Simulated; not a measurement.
# Cu5Ba, PBE: a self-consistent calculation at fixed positions

Program: an electronic-structure code (development build), plane waves with its own PAW datasets. The cell is a known structure type with other elements put in, at an estimated volume. It was generated, and needn't be a real material.

## Input

Lengths are in Å, energies in eV and positions fractional. Keys for the starting density, mixing and convergence are left out.

```yaml
crystal:
  lattice:
    - [5.412929, 0.0, 0.0]
    - [-2.706464, 4.687734, 0.0]
    - [0.0, 0.0, 4.175188]
  atoms:
    - { symbol: Cu, position: [0.3333, 0.6667, 0.0] }
    - { symbol: Cu, position: [0.6666, 0.3333, 0.0] }
    - { symbol: Ba, position: [0.0, 0.0, 0.0] }
    - { symbol: Cu, position: [0.5, 0.0, 0.5] }
    - { symbol: Cu, position: [0.5, 0.5, 0.5] }
    - { symbol: Cu, position: [0.0, 0.5, 0.5] }
kpoints:
  mp_grid: { grid: [4, 4, 4], shift: [0.0, 0.0, 0.0] }
magnetization:
  spin_polarized: false
scf:
  occupations: { method: fermi_dirac, width: 0.0973 }
  lower_state_search: "off"
hamiltonian:
  pseudopotentials: { kind: paw }
  xc: pbe
basis:
  ecutwfc: 420
```

## Result

- Free energy: -39075.3554 eV per cell, -6512.5592 eV per atom (its zero depends on the PAW datasets)
- Energy extrapolated to zero smearing: -39075.3026 eV per cell
- Valence electrons: 105
- k-points at the start of the run: 21
- Spin: not polarised

Electrons near each atom are the smooth valence density's integral over a sphere (radii in Å: Cu 1.40, Ba 1.40). The spheres may overlap, only waves up to 11 Å⁻¹ are summed, and the values aren't ionic charges.

| Atom | Electrons |
|---|---|
| Cu 1 | 18.53 |
| Cu 2 | 18.53 |
| Ba 3 | 7.33 |
| Cu 4 | 18.49 |
| Cu 5 | 18.48 |
| Cu 6 | 18.48 |

Long-wave Fourier components of the smooth valence density, as the integral over the cell of the density times exp(-iG·r), in electrons:

| h k l | d, Å | Re | Im |
|---|---|---|---|
| 1 0 0 | 4.688 | -27.7 | -0.01 |
| 1 -1 0 | 4.688 | -27.7 | -0.01 |
| 0 1 0 | 4.688 | -27.7 | 0.00 |
| 0 0 1 | 4.175 | -10.8 | 0.00 |
| 1 -1 1 | 3.118 | 3.70 | 0.00 |
| 1 -1 -1 | 3.118 | 3.70 | 0.00 |
| 1 0 1 | 3.118 | 3.70 | 0.00 |
| 1 0 -1 | 3.118 | 3.70 | 0.00 |
| 0 1 1 | 3.118 | 3.71 | 0.00 |
| 0 1 -1 | 3.118 | 3.71 | 0.00 |
| 2 -1 0 | 2.707 | 16.6 | 0.02 |
| 1 1 0 | 2.707 | 16.6 | 0.01 |
| 1 -2 0 | 2.707 | 16.6 | 0.01 |
| 2 0 0 | 2.344 | 27.3 | -0.01 |

This state isn't known to be the ground state.
